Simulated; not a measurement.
# Si2Ag, a composed functional: a self-consistent calculation at fixed positions

Program: an electronic-structure code (development build), plane waves with its own PAW datasets. The cell is a known structure type with other elements put in, at an estimated volume. It was generated, and needn't be a real material.

## Input

Lengths are in Å, energies in eV and positions fractional. Keys for the starting density, mixing and convergence are left out.

```yaml
crystal:
  lattice:
    - [3.474109, 0.0, 0.0]
    - [-1.737054, 3.008671, 0.0]
    - [0.0, 0.0, 3.752037]
  atoms:
    - { symbol: Si, position: [0.3333, 0.6667, 0.5] }
    - { symbol: Si, position: [0.6666, 0.3333, 0.5] }
    - { symbol: Ag, position: [0.0, 0.0, 0.0] }
kpoints:
  mp_grid: { grid: [4, 4, 3], shift: [0, 0, 0] }
magnetization:
  spin_polarized: false
scf:
  occupations: { method: fermi_dirac, width: 0.019 }
hamiltonian:
  pseudopotentials: { kind: paw }
  xc: { exchange: pbe, correlation: pbe, exx: { coeff: 0.376 } }
basis:
  ecutwfc: 420
```

## Result

The hybrid ran on the mesh above. Its free energy and density were then corrected to a 6×6×5 mesh, by adding the change that a PBE run showed between the two meshes.

- Free energy: -8863.7487 eV per cell, -2954.5829 eV per atom (its zero depends on the PAW datasets)
- Valence electrons: 27
- k-points at the start of the run: 14
- Spin: not polarised

Electrons near each atom are the smooth valence density's integral over a sphere (radii in Å: Si 1.40, Ag 1.40). The spheres may overlap, only waves up to 11 Å⁻¹ are summed, and the values aren't ionic charges.

| Atom | Electrons |
|---|---|
| Si 1 | 4.61 |
| Si 2 | 4.61 |
| Ag 3 | 18.38 |

Long-wave Fourier components of the smooth valence density, as its integral over the cell times exp(-iG·r), in electrons:

| h k l | d, Å | Re | Im |
|---|---|---|---|
| 0 0 1 | 3.752 | 10.8 | 0.00 |
| 0 1 0 | 3.009 | 11.5 | 0.00 |
| 1 0 0 | 3.009 | 11.5 | 0.00 |
| 1 -1 0 | 3.009 | 11.5 | 0.00 |
| 0 1 1 | 2.347 | 10.6 | 0.00 |
| 0 1 -1 | 2.347 | 10.6 | 0.00 |
| 1 0 1 | 2.347 | 10.6 | 0.00 |
| 1 0 -1 | 2.347 | 10.6 | 0.00 |
| 1 -1 1 | 2.347 | 10.6 | 0.00 |
| 1 -1 -1 | 2.347 | 10.6 | 0.00 |
| 0 0 2 | 1.876 | 7.70 | 0.00 |
| 1 1 0 | 1.737 | 6.26 | 0.00 |
| 1 -2 0 | 1.737 | 6.26 | 0.00 |
| 2 -1 0 | 1.737 | 6.26 | 0.00 |

This state isn't known to be the ground state.
